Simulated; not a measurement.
# F6KRb2Bi, PBE: a self-consistent calculation at fixed positions

Program: an electronic-structure code (development build), plane waves with its own PAW datasets. The cell is disordered. It was generated, and needn't be a real material.

## Input

Lengths are in Å, energies in eV and positions fractional. Keys for the starting density, mixing and convergence are left out.

```yaml
crystal:
  lattice:
    - [5.904896, 0.437185, -0.642683]
    - [-0.151417, 5.838832, 0.137572]
    - [-1.637019, -0.566175, 6.153291]
  atoms:
    - { symbol: F, position: [0.43777, 0.783891, 0.639425] }
    - { symbol: F, position: [0.869251, 0.486916, 0.861653] }
    - { symbol: F, position: [0.667144, 0.332089, 0.058896] }
    - { symbol: F, position: [0.558118, 0.651784, 0.446953] }
    - { symbol: F, position: [0.786292, 0.175843, 0.876807] }
    - { symbol: F, position: [0.263, 0.786956, 0.235565] }
    - { symbol: K, position: [0.027663, 0.850918, 0.721512] }
    - { symbol: Rb, position: [0.272113, 0.29459, 0.191456] }
    - { symbol: Rb, position: [0.688457, 0.810366, 0.104107] }
    - { symbol: Bi, position: [0.871986, 0.355606, 0.45348] }
kpoints:
  mp_grid: { grid: [3, 3, 3], shift: [0.0, 0.5, 0.0] }
magnetization:
  spin_polarized: false
scf:
  occupations: { method: fermi_dirac, width: 0.0427 }
  lower_state_search: "off"
hamiltonian:
  pseudopotentials: { kind: paw }
  xc: pbe
basis:
  ecutwfc: 420
```

## Result

- Free energy: -25314.6227 eV per cell, -2531.4623 eV per atom (its zero depends on the PAW datasets)
- Energy extrapolated to zero smearing: -25314.5913 eV per cell
- Valence electrons: 84
- k-points at the start of the run: 14
- Spin: not polarised

Electrons near each atom are the smooth valence density's integral over a sphere (radii in Å: F 0.96, K 1.40, Rb 1.40, Bi 1.40). The spheres may overlap, only waves up to 11 Å⁻¹ are summed, and the values aren't ionic charges.

| Atom | Electrons |
|---|---|
| F 1 | 6.58 |
| F 2 | 6.62 |
| F 3 | 6.62 |
| F 4 | 6.56 |
| F 5 | 6.60 |
| F 6 | 6.62 |
| K 7 | 7.85 |
| Rb 8 | 7.48 |
| Rb 9 | 7.49 |
| Bi 10 | 12.61 |

Long-wave Fourier components of the smooth valence density, as its integral over the cell times exp(-iG·r), in electrons:

| h k l | d, Å | Re | Im |
|---|---|---|---|
| 0 0 1 | 5.947 | 0.51 | -3.45 |
| 0 1 0 | 5.830 | -10.2 | 2.55 |
| 1 0 0 | 5.545 | 1.74 | 17.1 |
| 1 0 -1 | 5.076 | 8.22 | -3.77 |
| 0 1 -1 | 4.262 | 8.33 | -13.1 |
| 0 1 1 | 4.071 | 0.39 | -3.62 |
| 1 1 0 | 4.070 | 12.0 | -20.7 |
| 1 -1 0 | 3.968 | -14.7 | 2.08 |
| 1 1 -1 | 3.953 | -1.00 | 11.1 |
| 1 -1 -1 | 3.715 | -1.79 | -2.14 |
| 1 0 1 | 3.475 | -7.30 | 14.9 |
| 1 0 -2 | 3.137 | 8.07 | 8.19 |
| 1 -1 1 | 3.000 | 2.34 | -12.2 |
| 0 0 2 | 2.974 | 0.72 | -0.23 |

This state isn't known to be the ground state.
